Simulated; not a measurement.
# Li2Sm2S4, PBE +U: a self-consistent calculation at fixed positions

Program: an electronic-structure code (development build), plane waves with its own PAW datasets. The cell is a known structure type with other elements put in, at an estimated volume. It was generated, and needn't be a real material.

## Input

Lengths are in Å, energies in eV and positions fractional. Keys for the starting density, mixing and convergence are left out.

```yaml
crystal:
  lattice:
    - [1.80732451, 3.13037759, 0.0]
    - [-1.80732451, 3.13037759, 0.0]
    - [0.0, 0.0, 12.94269512]
  atoms:
    - { symbol: Li, position: [0.0, 0.0, 0.0], spin: 0.0 }
    - { symbol: Li, position: [0.0, 0.0, 0.5], spin: 0.0 }
    - { symbol: Sm, position: [0.3333, 0.3334, 0.75], spin: 5.0 }
    - { symbol: Sm, position: [0.6666, 0.6667, 0.25], spin: -5.0 }
    - { symbol: S, position: [0.3333, 0.3334, 0.1285], spin: 0.0 }
    - { symbol: S, position: [0.6666, 0.6667, 0.6285], spin: 0.0 }
    - { symbol: S, position: [0.3333, 0.3334, 0.3715], spin: 0.0 }
    - { symbol: S, position: [0.6667, 0.6667, 0.8715], spin: 0.0 }
kpoints:
  mp_grid: { grid: [6, 6, 2], shift: [0.0, 0.0, 0.0] }
magnetization:
  spin_polarized: true
scf:
  occupations: { method: fermi_dirac }
hamiltonian:
  pseudopotentials: { kind: paw }
  xc: pbe
  hubbard:
    projectors: all-electron-ortho-atomic
    sites: [{ species: Sm, l: f, u_eff: 5.39 }]
basis:
  ecutwfc: 420
```

## Result

- Free energy: -20515.8054 eV per cell, -2564.4757 eV per atom (its zero depends on the PAW datasets)
- Energy extrapolated to zero smearing: -20515.8051 eV per cell
- Valence electrons: 62
- k-points at the start of the run: 40
- Spin: collinear
- Total spin moment of the cell: about 0.0 μB

Electrons near each atom are the smooth valence density's integral over a sphere (radii in Å: Li 1.40, Sm 1.40, S 1.32). The spheres may overlap, only waves up to 11 Å⁻¹ are summed, and the values aren't ionic charges. The spin moments are the program's own, from other spheres that don't overlap.

| Atom | Electrons | Spin moment, μB |
|---|---|---|
| Li 1 | 2.61 | 0.00 |
| Li 2 | 2.61 | 0.00 |
| Sm 3 | 13.93 | 4.96 |
| Sm 4 | 13.93 | -4.96 |
| S 5 | 5.55 | 0.04 |
| S 6 | 5.55 | -0.04 |
| S 7 | 5.55 | 0.04 |
| S 8 | 5.55 | -0.04 |

Long-wave Fourier components of the smooth valence density, as the integral over the cell of the density times exp(-iG·r), in electrons:

| h k l | d, Å | Re | Im |
|---|---|---|---|
| 0 0 2 | 6.471 | -22.9 | 0.00 |
| 0 0 4 | 3.236 | 10.0 | 0.00 |
| 1 0 0 | 3.130 | -11.1 | -0.01 |
| 0 1 0 | 3.130 | -11.1 | 0.01 |
| 1 1 0 | 3.130 | -11.1 | 0.01 |
| 1 0 1 | 3.043 | 8.13 | 0.01 |
| 1 0 -1 | 3.043 | -8.13 | 0.00 |
| 0 1 1 | 3.043 | 8.12 | -0.02 |
| 0 1 -1 | 3.043 | -8.12 | 0.01 |
| 1 1 1 | 3.043 | -8.12 | 0.01 |
| 1 1 -1 | 3.043 | 8.12 | -0.01 |
| 1 0 2 | 2.818 | 12.0 | 0.00 |
| 1 0 -2 | 2.818 | 12.0 | 0.01 |
| 0 1 2 | 2.818 | 12.0 | -0.01 |

This state isn't known to be the ground state. An open f shell has many self-consistent states, and a run often ends in a higher one.
